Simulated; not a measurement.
# K2F8Br2, r2SCAN: a self-consistent calculation at fixed positions

Program: an electronic-structure code (development build), plane waves with its own PAW datasets. The cell is strained, with displaced atoms. It was generated, and needn't be a real material.

## Input

Lengths are in Å, energies in eV and positions fractional. Keys for the starting density, mixing and convergence are left out.

```yaml
crystal:
  lattice:
    - [0.005526, 6.362116, -0.015557]
    - [6.365238, 0.005526, -0.001827]
    - [3.187025, 3.197815, -5.733673]
  atoms:
    - { symbol: K, position: [0.278866, 0.277648, 0.494112] }
    - { symbol: K, position: [0.730754, 0.73657, 0.530983] }
    - { symbol: F, position: [0.760734, 0.28851, 0.763753] }
    - { symbol: F, position: [0.292786, 0.486762, 0.704295] }
    - { symbol: F, position: [0.43263, 0.96902, 0.766441] }
    - { symbol: F, position: [0.976877, 0.790616, 0.728656] }
    - { symbol: F, position: [0.710062, 0.519084, 0.254708] }
    - { symbol: F, position: [0.255291, 0.716421, 0.263725] }
    - { symbol: F, position: [0.034005, 0.22047, 0.246008] }
    - { symbol: F, position: [0.542173, 0.039005, 0.222572] }
    - { symbol: Br, position: [0.507702, 0.018956, 0.996108] }
    - { symbol: Br, position: [0.977252, 0.501664, 0.002536] }
kpoints:
  mp_grid: { grid: [3, 3, 3], shift: [0.5, 0.5, 0.5] }
magnetization:
  spin_polarized: false
scf:
  occupations: { method: fermi_dirac }
  lower_state_search: "off"
hamiltonian:
  pseudopotentials: { kind: paw }
  xc: r2scan
basis:
  ecutwfc: 500
```

## Result

- Free energy: -15145.1370 eV per cell, -1262.0947 eV per atom (its zero depends on the PAW datasets)
- Energy extrapolated to zero smearing: -15145.1369 eV per cell
- Valence electrons: 88
- k-points at the start of the run: 14
- Spin: not polarised

Electrons near each atom are the smooth valence density's integral over a sphere (radii in Å: K 1.40, F 0.96, Br 1.40). The spheres may overlap, only waves up to 11 Å⁻¹ are summed, and the values aren't ionic charges.

| Atom | Electrons |
|---|---|
| K 1 | 7.85 |
| K 2 | 7.81 |
| F 3 | 6.70 |
| F 4 | 6.62 |
| F 5 | 6.66 |
| F 6 | 6.62 |
| F 7 | 6.65 |
| F 8 | 6.66 |
| F 9 | 6.61 |
| F 10 | 6.71 |
| Br 11 | 6.51 |
| Br 12 | 5.91 |

Long-wave Fourier components of the smooth valence density, as its integral over the cell times exp(-iG·r), in electrons:

| h k l | d, Å | Re | Im |
|---|---|---|---|
| 0 0 1 | 5.725 | -5.31 | 1.07 |
| 1 0 1 | 5.573 | 0.06 | 4.12 |
| 0 1 1 | 5.565 | 2.29 | -1.86 |
| 0 1 0 | 5.562 | -2.20 | -0.53 |
| 1 0 0 | 5.550 | -4.82 | -0.66 |
| 1 1 1 | 4.504 | -12.6 | -3.47 |
| 1 -1 0 | 4.496 | -10.7 | -1.47 |
| 1 1 2 | 3.546 | -15.1 | 7.24 |
| 1 -1 1 | 3.541 | -16.6 | -1.09 |
| 1 1 0 | 3.533 | -13.7 | -0.35 |
| 1 -1 -1 | 3.531 | -24.2 | -2.45 |
| 1 0 2 | 3.280 | 0.43 | 0.47 |
| 0 1 2 | 3.274 | 1.09 | 1.04 |
| 0 1 -1 | 3.272 | 7.09 | -2.75 |

This state isn't known to be the ground state.
